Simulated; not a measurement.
# Ti6C4Al2, r2SCAN: a self-consistent calculation at fixed positions

Program: an electronic-structure code (development build), plane waves with its own PAW datasets. The cell is disordered. It was generated, and needn't be a real material.

## Input

Lengths are in Å, energies in eV and positions fractional. Keys for the starting density, mixing and convergence are left out.

```yaml
crystal:
  lattice:
    - [6.044578, -0.044309, -0.316347]
    - [-1.100401, 5.266742, 0.058905]
    - [-0.637995, 0.06252, 5.048884]
  atoms:
    - { symbol: Ti, position: [0.085105, 0.068647, 0.150923] }
    - { symbol: Ti, position: [0.370767, 0.557166, 0.983616] }
    - { symbol: C, position: [0.847144, 0.096531, 0.547785] }
    - { symbol: C, position: [0.732621, 0.842154, 0.947115] }
    - { symbol: C, position: [0.939831, 0.355992, 0.867456] }
    - { symbol: C, position: [0.312005, 0.284002, 0.655658] }
    - { symbol: Ti, position: [0.303954, 0.665682, 0.461374] }
    - { symbol: Ti, position: [0.499178, 0.094823, 0.999166] }
    - { symbol: Ti, position: [0.863379, 0.429805, 0.267391] }
    - { symbol: Ti, position: [0.98213, 0.757557, 0.719706] }
    - { symbol: Al, position: [0.516611, 0.116643, 0.491959] }
    - { symbol: Al, position: [0.684479, 0.796871, 0.322537] }
kpoints:
  mp_grid: { grid: [3, 4, 4], shift: [0.0, 0.0, 0.0] }
magnetization:
  spin_polarized: false
scf:
  occupations: { method: cold, width: 0.2038 }
  lower_state_search: "off"
hamiltonian:
  pseudopotentials: { kind: paw }
  xc: r2scan
basis:
  ecutwfc: 500
```

## Result

- Free energy: -17106.2781 eV per cell, -1425.5232 eV per atom (its zero depends on the PAW datasets)
- Energy extrapolated to zero smearing: -17106.2835 eV per cell
- Valence electrons: 94
- k-points at the start of the run: 26
- Spin: not polarised

Electrons near each atom are the smooth valence density's integral over a sphere (radii in Å: Ti 1.40, C 1.06, Al 1.40). The spheres may overlap, only waves up to 11 Å⁻¹ are summed, and the values aren't ionic charges.

| Atom | Electrons |
|---|---|
| Ti 1 | 10.91 |
| Ti 2 | 11.06 |
| C 3 | 3.73 |
| C 4 | 3.71 |
| C 5 | 3.49 |
| C 6 | 3.63 |
| Ti 7 | 11.16 |
| Ti 8 | 11.24 |
| Ti 9 | 11.09 |
| Ti 10 | 11.14 |
| Al 11 | 2.90 |
| Al 12 | 3.21 |

Long-wave Fourier components of the smooth valence density, as its integral over the cell times exp(-iG·r), in electrons:

| h k l | d, Å | Re | Im |
|---|---|---|---|
| 1 0 0 | 5.828 | 5.71 | -7.12 |
| 0 1 0 | 5.258 | -1.95 | 3.60 |
| 0 0 1 | 5.009 | 10.7 | -3.80 |
| 1 -1 0 | 4.381 | -5.03 | 2.70 |
| 1 0 -1 | 4.167 | -9.65 | 1.45 |
| 0 1 1 | 3.647 | -2.69 | -6.97 |
| 0 1 -1 | 3.606 | 14.6 | -8.99 |
| 1 1 0 | 3.555 | 5.95 | 5.05 |
| 1 -1 -1 | 3.549 | 2.97 | -5.69 |
| 1 0 1 | 3.513 | -6.42 | -0.81 |
| 1 -1 1 | 3.093 | 8.36 | 2.81 |
| 1 1 -1 | 3.041 | 12.7 | 3.96 |
| 2 0 0 | 2.914 | 7.60 | 18.6 |
| 2 -1 0 | 2.807 | 13.6 | -15.4 |

This state isn't known to be the ground state.
